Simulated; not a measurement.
# La8S8O7N, r2SCAN: a self-consistent calculation at fixed positions

Program: an electronic-structure code (development build), plane waves with its own PAW datasets. The cell is a crystal's, with a point defect. It was generated, and needn't be a real material.

## Input

Lengths are in Å, energies in eV and positions fractional. Keys for the starting density, mixing and convergence are left out.

```yaml
crystal:
  lattice:
    - [0.014079, 5.976247, 0.06911]
    - [6.674308, -2.97247, 0.094297]
    - [-0.231593, -0.138104, -12.143672]
  atoms:
    - { symbol: La, position: [0.330299, 0.673933, 0.001693] }
    - { symbol: La, position: [0.322251, 0.67361, 0.498347] }
    - { symbol: La, position: [0.166675, 0.32476, 0.249701] }
    - { symbol: La, position: [0.160567, 0.328186, 0.755016] }
    - { symbol: La, position: [0.666086, 0.325879, 0.998485] }
    - { symbol: La, position: [0.659494, 0.320806, 0.496368] }
    - { symbol: La, position: [0.847434, 0.680026, 0.24841] }
    - { symbol: La, position: [0.845051, 0.676179, 0.748799] }
    - { symbol: S, position: [0.378648, 0.998963, 0.313801] }
    - { symbol: S, position: [0.369638, 5.3e-05, 0.808452] }
    - { symbol: S, position: [0.132181, 0.996092, 0.059479] }
    - { symbol: S, position: [0.114772, 0.998623, 0.562015] }
    - { symbol: S, position: [0.633345, 0.995664, 0.184675] }
    - { symbol: S, position: [0.632017, 0.00493, 0.690961] }
    - { symbol: S, position: [0.878883, 0.000202, 0.437962] }
    - { symbol: S, position: [0.879557, 0.008342, 0.934382] }
    - { symbol: O, position: [0.492666, 0.494886, 0.377386] }
    - { symbol: O, position: [0.505926, 0.509813, 0.871942] }
    - { symbol: O, position: [0.003699, 0.496544, 0.125501] }
    - { symbol: O, position: [0.019395, 0.503944, 0.622697] }
    - { symbol: O, position: [0.500944, 0.49985, 0.122145] }
    - { symbol: "N", position: [0.5149, 0.506973, 0.623733] }
    - { symbol: O, position: [0.997087, 0.497344, 0.373069] }
    - { symbol: O, position: [0.985194, 0.500384, 0.874778] }
kpoints:
  mp_grid: { grid: [4, 3, 2], shift: [0.5, 0.5, 0.0] }
magnetization:
  spin_polarized: false
scf:
  occupations: { method: fermi_dirac, width: 0.0328 }
  lower_state_search: "off"
hamiltonian:
  pseudopotentials: { kind: paw }
  xc: r2scan
total_charge: 2
basis:
  ecutwfc: 500
```

## Result

- Free energy: -61790.6088 eV per cell, -2574.6087 eV per atom (its zero depends on the PAW datasets)
- Energy extrapolated to zero smearing: -61790.5839 eV per cell
- Valence electrons: 181
- k-points at the start of the run: 12
- Spin: not polarised

Electrons near each atom are the smooth valence density's integral over a sphere (radii in Å: La 1.40, S 1.32, O 0.95, N 1.02). The spheres may overlap, only waves up to 11 Å⁻¹ are summed, and the values aren't ionic charges.

| Atom | Electrons |
|---|---|
| La 1 | 8.14 |
| La 2 | 8.20 |
| La 3 | 8.15 |
| La 4 | 8.16 |
| La 5 | 8.15 |
| La 6 | 8.15 |
| La 7 | 8.11 |
| La 8 | 8.20 |
| S 9 | 5.25 |
| S 10 | 5.28 |
| S 11 | 5.29 |
| S 12 | 5.36 |
| S 13 | 5.24 |
| S 14 | 5.27 |
| S 15 | 5.36 |
| S 16 | 5.28 |
| O 17 | 5.68 |
| O 18 | 5.68 |
| O 19 | 5.70 |
| O 20 | 5.68 |
| O 21 | 5.68 |
| N 22 | 4.69 |
| O 23 | 5.70 |
| O 24 | 5.71 |

Long-wave Fourier components of the smooth valence density, as its integral over the cell times exp(-iG·r), in electrons:

| h k l | d, Å | Re | Im |
|---|---|---|---|
| 0 0 1 | 12.135 | 0.97 | -0.63 |
| 0 1 0 | 6.678 | -35.9 | 0.31 |
| 0 0 2 | 6.067 | 0.08 | 1.92 |
| 0 1 -1 | 5.947 | -0.55 | -0.79 |
| 0 1 1 | 5.758 | -1.25 | 0.67 |
| 1 0 0 | 5.462 | 3.10 | -0.62 |
| 1 -1 0 | 5.446 | -2.16 | -0.23 |
| 1 0 -1 | 5.050 | -0.03 | -0.35 |
| 1 -1 -1 | 4.978 | 0.45 | 0.52 |
| 1 -1 1 | 4.959 | 0.98 | -0.60 |
| 1 0 1 | 4.914 | -1.59 | 1.67 |
| 0 1 -2 | 4.579 | -1.71 | 0.85 |
| 0 1 2 | 4.407 | 0.88 | -1.46 |
| 1 0 -2 | 4.135 | -9.70 | 0.72 |

This state isn't known to be the ground state.
